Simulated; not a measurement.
# Mg8Pr4, PBE: a self-consistent calculation at fixed positions

Program: an electronic-structure code (development build), plane waves with its own PAW datasets. The cell is a known structure type with other elements put in, then strained and with its atoms displaced. It was generated, and needn't be a real material.

## Input

Lengths are in Å, energies in eV and positions fractional. Keys for the starting density, mixing and convergence are left out.

```yaml
crystal:
  lattice:
    - [3.215565, 5.598165, -0.023304]
    - [-3.231212, 5.607199, -0.042823]
    - [0.031664, -0.061935, 10.391111]
  atoms:
    - { symbol: Mg, position: [0.915158, 0.049274, 0.962581] }
    - { symbol: Mg, position: [0.947455, 0.037643, 0.547161] }
    - { symbol: Mg, position: [0.817971, 0.755319, 0.285249] }
    - { symbol: Mg, position: [0.233745, 0.591878, 0.686231] }
    - { symbol: Mg, position: [0.429122, 0.77463, 0.224591] }
    - { symbol: Mg, position: [0.151563, 0.157709, 0.728222] }
    - { symbol: Mg, position: [0.783671, 0.398424, 0.261789] }
    - { symbol: Mg, position: [0.623722, 0.141161, 0.760792] }
    - { symbol: Pr, position: [0.353375, 0.353438, 0.055207] }
    - { symbol: Pr, position: [0.598357, 0.714897, 0.535269] }
    - { symbol: Pr, position: [0.324803, 0.321983, 0.435567] }
    - { symbol: Pr, position: [0.678945, 0.707035, 0.929349] }
kpoints:
  mp_grid: { grid: [3, 3, 2], shift: [0.0, 0.5, 0.5] }
magnetization:
  spin_polarized: false
scf:
  occupations: { method: fermi_dirac, width: 0.022 }
  lower_state_search: "off"
hamiltonian:
  pseudopotentials: { kind: paw }
  xc: pbe
basis:
  ecutwfc: 420
```

## Result

- Free energy: -43120.7959 eV per cell, -3593.3997 eV per atom (its zero depends on the PAW datasets)
- Energy extrapolated to zero smearing: -43120.7020 eV per cell
- Valence electrons: 132
- k-points at the start of the run: 9
- Spin: not polarised

Electrons near each atom are the smooth valence density's integral over a sphere (radii in Å: Mg 1.40, Pr 1.40). The spheres may overlap, only waves up to 11 Å⁻¹ are summed, and the values aren't ionic charges.

| Atom | Electrons |
|---|---|
| Mg 1 | 8.86 |
| Mg 2 | 8.88 |
| Mg 3 | 9.03 |
| Mg 4 | 8.92 |
| Mg 5 | 9.01 |
| Mg 6 | 8.90 |
| Mg 7 | 9.01 |
| Mg 8 | 8.99 |
| Pr 9 | 10.32 |
| Pr 10 | 10.39 |
| Pr 11 | 10.36 |
| Pr 12 | 10.34 |

Long-wave Fourier components of the smooth valence density, as its integral over the cell times exp(-iG·r), in electrons:

| h k l | d, Å | Re | Im |
|---|---|---|---|
| 0 0 1 | 10.390 | -6.20 | 3.55 |
| 1 1 0 | 5.602 | -2.53 | 0.42 |
| 0 1 0 | 5.594 | -0.43 | 0.58 |
| 1 0 0 | 5.581 | -9.55 | 8.46 |
| 0 0 2 | 5.195 | -4.33 | -1.97 |
| 1 1 -1 | 4.956 | 11.0 | -3.90 |
| 0 1 -1 | 4.949 | -9.39 | -17.2 |
| 1 0 -1 | 4.918 | -10.7 | 0.07 |
| 1 0 1 | 4.915 | 7.10 | 12.5 |
| 1 1 1 | 4.907 | -9.46 | 9.14 |
| 0 1 1 | 4.903 | 12.3 | 12.9 |
| 1 1 -2 | 3.832 | 3.23 | 19.0 |
| 0 1 -2 | 3.828 | 4.49 | -4.13 |
| 1 0 -2 | 3.804 | 17.9 | -0.76 |

This state isn't known to be the ground state.
